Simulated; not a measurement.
# K2NiO2, PBE0: a self-consistent calculation at fixed positions

Program: an electronic-structure code (development build), plane waves with its own PAW datasets. The cell is strained, with displaced atoms. It was generated, and needn't be a real material.

## Input

Lengths are in Å, energies in eV and positions fractional. Keys for the starting density, mixing and convergence are left out.

```yaml
crystal:
  lattice:
    - [-0.034211, 3.965382, -0.018969]
    - [4.00291, -0.034211, 0.014019]
    - [1.961583, 1.996389, -6.511594]
  atoms:
    - { symbol: K, position: [0.666528, 0.662423, 0.687166] }
    - { symbol: K, position: [0.347577, 0.344654, 0.318166] }
    - { symbol: Ni, position: [0.982842, 0.007248, 0.008113], spin: 2.0 }
    - { symbol: O, position: [0.861149, 0.862958, 0.260279] }
    - { symbol: O, position: [0.130148, 0.121451, 0.738571] }
kpoints:
  mp_grid: { grid: [5, 5, 3], shift: [0, 0, 0] }
magnetization:
  spin_polarized: true
scf:
  occupations: { method: fermi_dirac }
hamiltonian:
  pseudopotentials: { kind: paw }
  xc: pbe0
basis:
  ecutwfc: 420
```

## Result

- Free energy: -10051.6160 eV per cell, -2010.3232 eV per atom (its zero depends on the PAW datasets)
- Energy extrapolated to zero smearing: -10051.6160 eV per cell
- Valence electrons: 48
- k-points at the start of the run: 38
- Spin: collinear
- Total spin moment of the cell: about 2.0 μB

Electrons near each atom are the smooth valence density's integral over a sphere (radii in Å: K 1.40, Ni 1.38, O 0.95). The spheres may overlap, only waves up to 11 Å⁻¹ are summed, and the values aren't ionic charges. The spin moments are the program's own, from other spheres that don't overlap.

| Atom | Electrons | Spin moment, μB |
|---|---|---|
| K 1 | 7.85 | 0.00 |
| K 2 | 7.85 | 0.00 |
| Ni 3 | 18.56 | 1.40 |
| O 4 | 5.73 | 0.26 |
| O 5 | 5.64 | 0.24 |

Long-wave Fourier components of the smooth valence density, as its integral over the cell times exp(-iG·r), in electrons:

| h k l | d, Å | Re | Im |
|---|---|---|---|
| 0 0 1 | 6.509 | 9.75 | -0.71 |
| 0 1 0 | 3.833 | 15.4 | -0.19 |
| 0 1 1 | 3.818 | 15.0 | -0.79 |
| 1 0 1 | 3.803 | 15.3 | 1.49 |
| 1 0 0 | 3.783 | 15.0 | 2.06 |
| 0 0 2 | 3.254 | -3.15 | -1.27 |
| 0 1 -1 | 2.952 | 16.3 | -0.29 |
| 1 0 2 | 2.941 | 16.3 | -0.92 |
| 0 1 2 | 2.932 | 15.9 | -2.89 |
| 1 0 -1 | 2.913 | 15.8 | 1.67 |
| 1 -1 0 | 2.841 | 31.2 | 1.59 |
| 1 1 1 | 2.793 | 30.9 | 0.06 |
| 1 -1 1 | 2.615 | 8.56 | 1.41 |
| 1 -1 -1 | 2.593 | 7.74 | 2.57 |

This state isn't known to be the ground state.
